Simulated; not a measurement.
# Hg2La3N6, PBE: a self-consistent calculation at fixed positions

Program: an electronic-structure code (development build), plane waves with its own PAW datasets. The cell is a known structure type with other elements put in, at an estimated volume. It was generated, and needn't be a real material.

## Input

Lengths are in Å, energies in eV and positions fractional. Keys for the starting density, mixing and convergence are left out.

```yaml
crystal:
  lattice:
    - [0.0, 4.180472, 0.0]
    - [4.180472, 0.0, 0.0]
    - [2.090236, 2.090236, -10.351028]
  atoms:
    - { symbol: Hg, position: [0.39895, 0.39895, 0.2021] }
    - { symbol: Hg, position: [0.60105, 0.60105, 0.7979] }
    - { symbol: La, position: [0.0, 0.0, 0.0] }
    - { symbol: La, position: [0.82019, 0.82019, 0.35962] }
    - { symbol: La, position: [0.17981, 0.17981, 0.64038] }
    - { symbol: "N", position: [0.3019, 0.3019, 0.3962] }
    - { symbol: "N", position: [0.6981, 0.6981, 0.6038] }
    - { symbol: "N", position: [0.9153, 0.4153, 0.1694] }
    - { symbol: "N", position: [0.4153, 0.9153, 0.1694] }
    - { symbol: "N", position: [0.0847, 0.5847, 0.8306] }
    - { symbol: "N", position: [0.5847, 0.0847, 0.8306] }
kpoints:
  mp_grid: { grid: [5, 5, 2], shift: [0.0, 0.0, 0.5] }
magnetization:
  spin_polarized: false
scf:
  occupations: { method: fermi_dirac }
  lower_state_search: "off"
hamiltonian:
  pseudopotentials: { kind: paw }
  xc: pbe
basis:
  ecutwfc: 420
```

## Result

- Free energy: -48678.4203 eV per cell, -4425.3109 eV per atom (its zero depends on the PAW datasets)
- Energy extrapolated to zero smearing: -48678.3226 eV per cell
- Valence electrons: 103
- k-points at the start of the run: 15
- Spin: not polarised

Electrons near each atom are the smooth valence density's integral over a sphere (radii in Å: Hg 1.40, La 1.40, N 1.02). The spheres may overlap, only waves up to 11 Å⁻¹ are summed, and the values aren't ionic charges.

| Atom | Electrons |
|---|---|
| Hg 1 | 19.13 |
| Hg 2 | 19.13 |
| La 3 | 8.17 |
| La 4 | 8.12 |
| La 5 | 8.12 |
| N 6 | 4.70 |
| N 7 | 4.70 |
| N 8 | 4.74 |
| N 9 | 4.74 |
| N 10 | 4.74 |
| N 11 | 4.74 |

Long-wave Fourier components of the smooth valence density, as its integral over the cell times exp(-iG·r), in electrons:

| h k l | d, Å | Re | Im |
|---|---|---|---|
| 0 0 1 | 10.351 | 10.3 | 0.00 |
| 0 0 2 | 5.176 | -30.0 | 0.00 |
| 0 1 0 | 4.098 | -15.6 | 0.00 |
| 0 1 1 | 4.098 | -15.6 | 0.00 |
| 1 0 0 | 4.098 | -15.6 | 0.00 |
| 1 0 1 | 4.098 | -15.6 | 0.00 |
| 0 1 2 | 3.575 | 10.8 | 0.00 |
| 0 1 -1 | 3.575 | 10.8 | 0.00 |
| 1 0 2 | 3.575 | 10.8 | 0.00 |
| 1 0 -1 | 3.575 | 10.8 | 0.00 |
| 0 0 3 | 3.450 | -20.3 | 0.00 |
| 1 1 1 | 2.956 | 29.4 | 0.00 |
| 1 -1 0 | 2.956 | 29.4 | 0.00 |
| 0 1 3 | 2.942 | 27.5 | 0.00 |

This state isn't known to be the ground state.
